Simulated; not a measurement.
# Er4O8Na4, PBE: a self-consistent calculation at fixed positions

Program: an electronic-structure code (development build), plane waves with its own PAW datasets. The cell is strained, with displaced atoms. It was generated, and needn't be a real material.

## Input

Lengths are in Å, energies in eV and positions fractional. Keys for the starting density, mixing and convergence are left out.

```yaml
crystal:
  lattice:
    - [0.083504, 6.770278, 3.369076]
    - [4.711832, 0.165708, 3.265241]
    - [4.889935, 0.095007, -3.324925]
  atoms:
    - { symbol: Er, position: [0.624508, 0.670006, 0.062127] }
    - { symbol: Er, position: [0.344069, 0.353243, 0.898874] }
    - { symbol: O, position: [0.143238, 0.16073, 0.078531] }
    - { symbol: O, position: [0.127033, 0.704679, 0.608804] }
    - { symbol: O, position: [0.905702, 0.826799, 0.980058] }
    - { symbol: O, position: [0.864295, 0.33983, 0.416942] }
    - { symbol: Na, position: [0.118147, 0.428896, 0.285309] }
    - { symbol: Na, position: [0.900884, 0.610245, 0.667773] }
    - { symbol: O, position: [0.599082, 0.961782, 0.24734] }
    - { symbol: O, position: [0.590782, 0.480083, 0.839174] }
    - { symbol: O, position: [0.3797, 0.056404, 0.749804] }
    - { symbol: O, position: [0.403317, 0.574289, 0.09808] }
    - { symbol: Er, position: [0.080899, 0.007358, 0.772659] }
    - { symbol: Er, position: [0.868885, 0.105219, 0.177486] }
    - { symbol: Na, position: [0.653261, 0.150829, 0.565669] }
    - { symbol: Na, position: [0.390736, 0.809078, 0.487208] }
kpoints:
  mp_grid: { grid: [3, 4, 4], shift: [0.0, 0.5, 0.0] }
magnetization:
  spin_polarized: false
scf:
  occupations: { method: fermi_dirac }
  lower_state_search: "off"
hamiltonian:
  pseudopotentials: { kind: paw }
  xc: pbe
basis:
  ecutwfc: 420
```

## Result

- Free energy: -58845.1188 eV per cell, -3677.8199 eV per atom (its zero depends on the PAW datasets)
- Energy extrapolated to zero smearing: -58844.0871 eV per cell
- Valence electrons: 172
- k-points at the start of the run: 24
- Spin: not polarised

Electrons near each atom are the smooth valence density's integral over a sphere (radii in Å: Er 1.40, O 0.95, Na 1.40). The spheres may overlap, only waves up to 11 Å⁻¹ are summed, and the values aren't ionic charges.

| Atom | Electrons |
|---|---|
| Er 1 | 20.70 |
| Er 2 | 20.52 |
| O 3 | 5.65 |
| O 4 | 5.75 |
| O 5 | 5.66 |
| O 6 | 5.76 |
| Na 7 | 8.54 |
| Na 8 | 8.64 |
| O 9 | 5.61 |
| O 10 | 5.75 |
| O 11 | 5.67 |
| O 12 | 5.74 |
| Er 13 | 20.28 |
| Er 14 | 20.13 |
| Na 15 | 8.41 |
| Na 16 | 8.58 |

Long-wave Fourier components of the smooth valence density, as its integral over the cell times exp(-iG·r), in electrons:

| h k l | d, Å | Re | Im |
|---|---|---|---|
| 1 0 0 | 6.726 | 5.04 | 1.28 |
| 0 0 1 | 5.126 | 31.1 | 7.56 |
| 1 0 -1 | 5.084 | -39.6 | -0.78 |
| 1 1 0 | 5.052 | 14.6 | -6.19 |
| 0 1 0 | 4.887 | 8.41 | -5.95 |
| 0 1 1 | 4.793 | -10.7 | -0.22 |
| 1 1 1 | 4.006 | -5.62 | 0.59 |
| 1 -1 -1 | 3.809 | 13.5 | -5.75 |
| 2 1 0 | 3.520 | 23.2 | 10.0 |
| 1 0 1 | 3.500 | 13.7 | 0.62 |
| 2 0 -1 | 3.460 | -3.29 | -5.75 |
| 2 0 0 | 3.363 | 8.52 | 1.16 |
| 1 -1 0 | 3.357 | 28.9 | 14.2 |
| 1 1 -1 | 3.294 | 9.89 | -2.75 |

This state isn't known to be the ground state.
